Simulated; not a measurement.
# SmB2Be3Te3, a composed functional: a self-consistent calculation at fixed positions

Program: an electronic-structure code (development build), plane waves with its own PAW datasets. The cell is a stack of two films. It was generated, and needn't be a real material.

## Input

Lengths are in Å, energies in eV and positions fractional. Keys for the starting density, mixing and convergence are left out.

```yaml
crystal:
  lattice:
    - [3.590825, -0.013485, -0.034555]
    - [1.783733, 3.147469, -0.033566]
    - [-0.145701, -0.079305, 15.38045]
  atoms:
    - { symbol: Sm, position: [0.239096, 0.33007, 0.164328] }
    - { symbol: B, position: [0.624808, 0.666263, 0.061234] }
    - { symbol: B, position: [0.983891, 0.9488, 0.062244] }
    - { symbol: Be, position: [0.037457, 0.99127, 0.349081] }
    - { symbol: Be, position: [0.397892, 0.346241, 0.588904] }
    - { symbol: Be, position: [0.683757, 0.690974, 0.835905] }
    - { symbol: Te, position: [0.362623, 0.419764, 0.410001] }
    - { symbol: Te, position: [0.641355, 0.720031, 0.657164] }
    - { symbol: Te, position: [0.02792, 0.975718, 0.894531] }
kpoints:
  mp_grid: { grid: [6, 6, 2], shift: [0.5, 0.5, 0.0] }
magnetization:
  spin_polarized: false
scf:
  occupations: { method: fermi_dirac }
  lower_state_search: "off"
hamiltonian:
  pseudopotentials: { kind: paw }
  xc: { exchange: { pbe: 0.53, rpw86: 0.47 }, correlation: pbe }
basis:
  ecutwfc: 420
```

## Result

- Free energy: -29874.1109 eV per cell, -3319.3457 eV per atom (its zero depends on the PAW datasets)
- Energy extrapolated to zero smearing: -29873.7730 eV per cell
- Valence electrons: 76
- k-points at the start of the run: 36
- Spin: not polarised

Electrons near each atom are the smooth valence density's integral over a sphere (radii in Å: Sm 1.40, B 1.15, Be 1.31, Te 1.40). The spheres may overlap, only waves up to 11 Å⁻¹ are summed, and the values aren't ionic charges.

| Atom | Electrons |
|---|---|
| Sm 1 | 13.85 |
| B 2 | 2.59 |
| B 3 | 2.64 |
| Be 4 | 2.27 |
| Be 5 | 2.09 |
| Be 6 | 2.26 |
| Te 7 | 14.39 |
| Te 8 | 14.34 |
| Te 9 | 14.39 |

Long-wave Fourier components of the smooth valence density, as its integral over the cell times exp(-iG·r), in electrons:

| h k l | d, Å | Re | Im |
|---|---|---|---|
| 0 0 1 | 15.378 | 2.14 | -0.18 |
| 0 0 2 | 7.689 | 0.46 | -0.88 |
| 0 0 3 | 5.126 | -1.45 | -2.59 |
| 0 0 4 | 3.844 | -33.0 | 25.3 |
| 0 1 0 | 3.154 | -4.34 | 0.35 |
| 1 0 0 | 3.131 | -1.92 | -9.31 |
| 1 1 0 | 3.110 | -1.56 | 4.89 |
| 0 1 -1 | 3.096 | 31.4 | -13.3 |
| 0 1 1 | 3.083 | -3.71 | 9.46 |
| 0 0 5 | 3.075 | 1.04 | -8.45 |
| 1 0 -1 | 3.075 | 33.4 | -4.46 |
| 1 1 -1 | 3.061 | -8.68 | -8.80 |
| 1 0 1 | 3.061 | 0.06 | 0.35 |
| 1 1 1 | 3.036 | 19.4 | 1.76 |

This state isn't known to be the ground state.
